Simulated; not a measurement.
# BiNO2, PBE: a self-consistent calculation at fixed positions

Program: an electronic-structure code (development build), plane waves with its own PAW datasets. The cell is a known structure type with other elements put in, then strained and with its atoms displaced. It was generated, and needn't be a real material.

## Input

Lengths are in Å, energies in eV and positions fractional. Keys for the starting density, mixing and convergence are left out.

```yaml
crystal:
  lattice:
    - [2.216325, 2.396412, -0.026347]
    - [2.117748, -2.308502, -0.024099]
    - [-1.269164, -0.024281, -6.210549]
  atoms:
    - { symbol: Bi, position: [0.960158, 0.990052, 0.988179] }
    - { symbol: "N", position: [0.008138, 0.994691, 0.500151] }
    - { symbol: O, position: [0.233848, 0.842027, 0.590429] }
    - { symbol: O, position: [0.834898, 0.234397, 0.591965] }
kpoints:
  mp_grid: { grid: [6, 6, 3], shift: [0.5, 0.5, 0.5] }
magnetization:
  spin_polarized: false
scf:
  occupations: { method: fermi_dirac }
  lower_state_search: "off"
hamiltonian:
  pseudopotentials: { kind: paw }
  xc: pbe
basis:
  ecutwfc: 420
```

## Result

- Free energy: -13907.8166 eV per cell, -3476.9542 eV per atom (its zero depends on the PAW datasets)
- Energy extrapolated to zero smearing: -13907.8060 eV per cell
- Valence electrons: 32
- k-points at the start of the run: 54
- Spin: not polarised

Electrons near each atom are the smooth valence density's integral over a sphere (radii in Å: Bi 1.40, N 1.02, O 0.95). The spheres may overlap, only waves up to 11 Å⁻¹ are summed, and the values aren't ionic charges.

| Atom | Electrons |
|---|---|
| Bi 1 | 12.72 |
| N 2 | 7.46 |
| O 3 | 6.50 |
| O 4 | 6.31 |

Long-wave Fourier components of the smooth valence density, as its integral over the cell times exp(-iG·r), in electrons:

| h k l | d, Å | Re | Im |
|---|---|---|---|
| 0 0 1 | 6.225 | -1.27 | 6.95 |
| 1 0 0 | 3.220 | 14.1 | 1.32 |
| 0 0 2 | 3.112 | 15.1 | -6.84 |
| 0 1 0 | 3.093 | 14.1 | -0.10 |
| 1 0 -1 | 3.043 | 2.17 | 0.63 |
| 0 1 -1 | 2.935 | 1.87 | -1.09 |
| 1 0 1 | 2.707 | 2.02 | 4.09 |
| 0 1 1 | 2.630 | 2.17 | 2.63 |
| 1 0 -2 | 2.417 | 9.75 | 2.17 |
| 0 1 -2 | 2.362 | 9.70 | 1.41 |
| 1 -1 0 | 2.351 | 2.28 | 0.72 |
| 1 -1 1 | 2.200 | 7.30 | -1.41 |
| 1 -1 -1 | 2.199 | 7.36 | 3.96 |
| 1 1 -1 | 2.140 | -4.11 | 0.43 |

This state isn't known to be the ground state.
